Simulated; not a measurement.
# La2Cu2Si2, HSE06: a self-consistent calculation at fixed positions

Program: an electronic-structure code (development build), plane waves with its own PAW datasets. The cell is strained, with displaced atoms. It was generated, and needn't be a real material.

## Input

Lengths are in Å, energies in eV and positions fractional. Keys for the starting density, mixing and convergence are left out.

```yaml
crystal:
  lattice:
    - [4.312881, 0.017458, 0.001411]
    - [-2.141321, 3.698723, 0.001125]
    - [0.002699, 0.004041, 8.188966]
  atoms:
    - { symbol: La, position: [0.981333, 0.004332, 0.007521] }
    - { symbol: La, position: [0.963589, 0.944661, 0.478159] }
    - { symbol: Cu, position: [0.359015, 0.676353, 0.236439], spin: 1.0 }
    - { symbol: Cu, position: [0.679938, 0.32986, 0.742373], spin: 1.0 }
    - { symbol: Si, position: [0.304605, 0.683697, 0.741981] }
    - { symbol: Si, position: [0.656562, 0.299571, 0.253729] }
kpoints:
  mp_grid: { grid: [3, 3, 1], shift: [0, 0, 0] }
magnetization:
  spin_polarized: true
scf:
  occupations: { method: fermi_dirac }
hamiltonian:
  pseudopotentials: { kind: paw }
  xc: hse06
basis:
  ecutwfc: 420
```

## Result

The hybrid ran on the mesh above. Its free energy and density were then corrected to a 5×5×3 mesh, by adding the change that a PBE run showed between the two meshes.

- Free energy: -27033.6335 eV per cell, -4505.6056 eV per atom (its zero depends on the PAW datasets)
- Valence electrons: 68
- k-points at the start of the run: 5
- Spin: collinear
- Total spin moment of the cell: about 0.7 μB

Electrons near each atom are the smooth valence density's integral over a sphere (radii in Å: La 1.40, Cu 1.40, Si 1.40). The spheres may overlap, only waves up to 11 Å⁻¹ are summed, and the values aren't ionic charges. The spin moments are the program's own, from other spheres that don't overlap.

| Atom | Electrons | Spin moment, μB |
|---|---|---|
| La 1 | 8.14 | 0.10 |
| La 2 | 8.17 | 0.08 |
| Cu 3 | 18.76 | 0.04 |
| Cu 4 | 18.66 | 0.03 |
| Si 5 | 3.30 | 0.00 |
| Si 6 | 3.47 | 0.00 |

Long-wave Fourier components of the smooth valence density, as the integral over the cell of the density times exp(-iG·r), in electrons:

| h k l | d, Å | Re | Im |
|---|---|---|---|
| 0 0 1 | 8.189 | 0.49 | -1.67 |
| 0 0 2 | 4.095 | -24.7 | -3.36 |
| 1 0 0 | 3.741 | -7.75 | 3.80 |
| 1 -1 0 | 3.715 | -7.61 | 1.58 |
| 0 1 0 | 3.707 | -5.50 | 1.91 |
| 1 0 1 | 3.404 | -23.2 | 0.48 |
| 1 0 -1 | 3.402 | 22.5 | -4.82 |
| 1 -1 1 | 3.383 | 24.1 | -0.74 |
| 1 -1 -1 | 3.383 | -24.1 | 6.79 |
| 0 1 1 | 3.379 | 24.6 | -1.48 |
| 0 1 -1 | 3.376 | -24.4 | 1.60 |
| 1 0 2 | 2.763 | 21.0 | 1.89 |
| 1 0 -2 | 2.760 | 22.8 | -3.43 |
| 1 -1 2 | 2.751 | 22.7 | 1.28 |

This state isn't known to be the ground state. The atoms' spin moments are those before the correction to the finer mesh.
